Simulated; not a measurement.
# Rh2N4, r2SCAN: a self-consistent calculation at fixed positions

Program: an electronic-structure code (development build), plane waves with its own PAW datasets. The cell is a slab in vacuum. It was generated, and needn't be a real material.

## Input

Lengths are in Å, energies in eV and positions fractional. Keys for the starting density, mixing and convergence are left out.

```yaml
crystal:
  lattice:
    - [3.525221, 0.0, 0.0]
    - [0.168305, 3.545397, 0.0]
    - [0.0, 0.0, 11.965821]
  atoms:
    - { symbol: Rh, position: [0.969195, 0.981249, 0.05586] }
    - { symbol: Rh, position: [0.01191, 0.054643, 0.248789] }
    - { symbol: "N", position: [0.100613, 0.453696, 0.147608] }
    - { symbol: "N", position: [0.006449, 0.507717, 0.352837] }
    - { symbol: "N", position: [0.550109, 0.009649, 0.132042] }
    - { symbol: "N", position: [0.574918, 0.047327, 0.32765] }
kpoints:
  mp_grid: { grid: [5, 5, 1], shift: [0.5, 0.5, 0.0] }
magnetization:
  spin_polarized: false
scf:
  occupations: { method: methfessel_paxton, width: 0.0736 }
  lower_state_search: "off"
hamiltonian:
  pseudopotentials: { kind: paw }
  xc: r2scan
basis:
  ecutwfc: 500
```

## Result

- Free energy: -14354.9400 eV per cell, -2392.4900 eV per atom (its zero depends on the PAW datasets)
- Energy extrapolated to zero smearing: -14354.9399 eV per cell
- Valence electrons: 54
- k-points at the start of the run: 13
- Spin: not polarised

Electrons near each atom are the smooth valence density's integral over a sphere (radii in Å: Rh 1.40, N 1.02). The spheres may overlap, only waves up to 11 Å⁻¹ are summed, and the values aren't ionic charges.

| Atom | Electrons |
|---|---|
| Rh 1 | 16.84 |
| Rh 2 | 17.16 |
| N 3 | 4.76 |
| N 4 | 4.36 |
| N 5 | 4.90 |
| N 6 | 4.59 |

Long-wave Fourier components of the smooth valence density, as its integral over the cell times exp(-iG·r), in electrons:

| h k l | d, Å | Re | Im |
|---|---|---|---|
| 0 0 1 | 11.966 | 16.4 | -37.7 |
| 0 0 2 | 5.983 | -8.79 | -10.7 |
| 0 0 3 | 3.989 | 6.58 | -3.36 |
| 0 1 0 | 3.545 | 22.9 | -4.82 |
| 1 0 0 | 3.521 | 23.3 | 1.95 |
| 0 1 1 | 3.399 | 6.62 | -14.0 |
| 0 1 -1 | 3.399 | 17.0 | 15.7 |
| 1 0 1 | 3.378 | 9.87 | -14.3 |
| 1 0 -1 | 3.378 | 9.22 | 16.2 |
| 0 1 2 | 3.050 | -1.88 | -2.60 |
| 0 1 -2 | 3.050 | -2.46 | 13.1 |
| 1 0 2 | 3.035 | -3.02 | -3.62 |
| 1 0 -2 | 3.035 | -1.69 | 7.85 |
| 0 0 4 | 2.991 | 2.21 | -12.5 |

This state isn't known to be the ground state.
